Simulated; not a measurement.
# F6PdZn, r2SCAN: a self-consistent calculation at fixed positions

Program: an electronic-structure code (development build), plane waves with its own PAW datasets. The cell is strained, with displaced atoms. It was generated, and needn't be a real material.

## Input

Lengths are in Å, energies in eV and positions fractional. Keys for the starting density, mixing and convergence are left out.

```yaml
crystal:
  lattice:
    - [2.566262, 4.260527, -0.016198]
    - [-2.423525, 4.178118, -0.022848]
    - [-0.041449, -2.833664, 4.678118]
  atoms:
    - { symbol: F, position: [0.239423, 0.63005, 0.765436] }
    - { symbol: F, position: [0.898949, 0.236133, 0.777832] }
    - { symbol: F, position: [0.628332, 0.895325, 0.76661] }
    - { symbol: F, position: [0.755308, 0.370105, 0.229985] }
    - { symbol: F, position: [0.106554, 0.74817, 0.206689] }
    - { symbol: F, position: [0.364236, 0.098195, 0.238945] }
    - { symbol: Pd, position: [0.002426, 0.995537, 0.011607] }
    - { symbol: Zn, position: [0.510431, 0.494779, 0.515351] }
kpoints:
  mp_grid: { grid: [4, 5, 4], shift: [0.5, 0.0, 0.5] }
magnetization:
  spin_polarized: false
scf:
  occupations: { method: gaussian, width: 0.0633 }
  lower_state_search: "off"
hamiltonian:
  pseudopotentials: { kind: paw }
  xc: r2scan
basis:
  ecutwfc: 500
```

## Result

- Free energy: -15166.6202 eV per cell, -1895.8275 eV per atom (its zero depends on the PAW datasets)
- Energy extrapolated to zero smearing: -15166.6202 eV per cell
- Valence electrons: 72
- k-points at the start of the run: 40
- Spin: not polarised

Electrons near each atom are the smooth valence density's integral over a sphere (radii in Å: F 0.96, Pd 1.40, Zn 1.40). The spheres may overlap, only waves up to 11 Å⁻¹ are summed, and the values aren't ionic charges.

| Atom | Electrons |
|---|---|
| F 1 | 6.75 |
| F 2 | 6.79 |
| F 3 | 6.77 |
| F 4 | 6.75 |
| F 5 | 6.89 |
| F 6 | 6.79 |
| Pd 7 | 19.11 |
| Zn 8 | 11.27 |

Long-wave Fourier components of the smooth valence density, as its integral over the cell times exp(-iG·r), in electrons:

| h k l | d, Å | Re | Im |
|---|---|---|---|
| 0 0 1 | 4.665 | 9.86 | 0.10 |
| 1 0 0 | 4.158 | 6.29 | 0.08 |
| 1 1 -1 | 4.048 | 7.57 | 0.76 |
| 0 1 0 | 4.043 | 5.99 | 0.28 |
| 1 0 -1 | 3.703 | 27.4 | 0.71 |
| 0 1 -1 | 3.632 | 25.7 | 2.62 |
| 1 1 0 | 3.598 | 25.8 | -0.28 |
| 1 0 1 | 2.725 | 16.0 | -2.08 |
| 1 1 -2 | 2.705 | 13.6 | 4.40 |
| 0 1 1 | 2.687 | 14.6 | -0.13 |
| 1 -1 0 | 2.494 | 3.18 | -0.92 |
| 2 1 -1 | 2.485 | 3.81 | -0.11 |
| 1 2 -1 | 2.415 | 3.21 | 1.12 |
| 1 0 -2 | 2.357 | 2.37 | 1.20 |

This state isn't known to be the ground state.
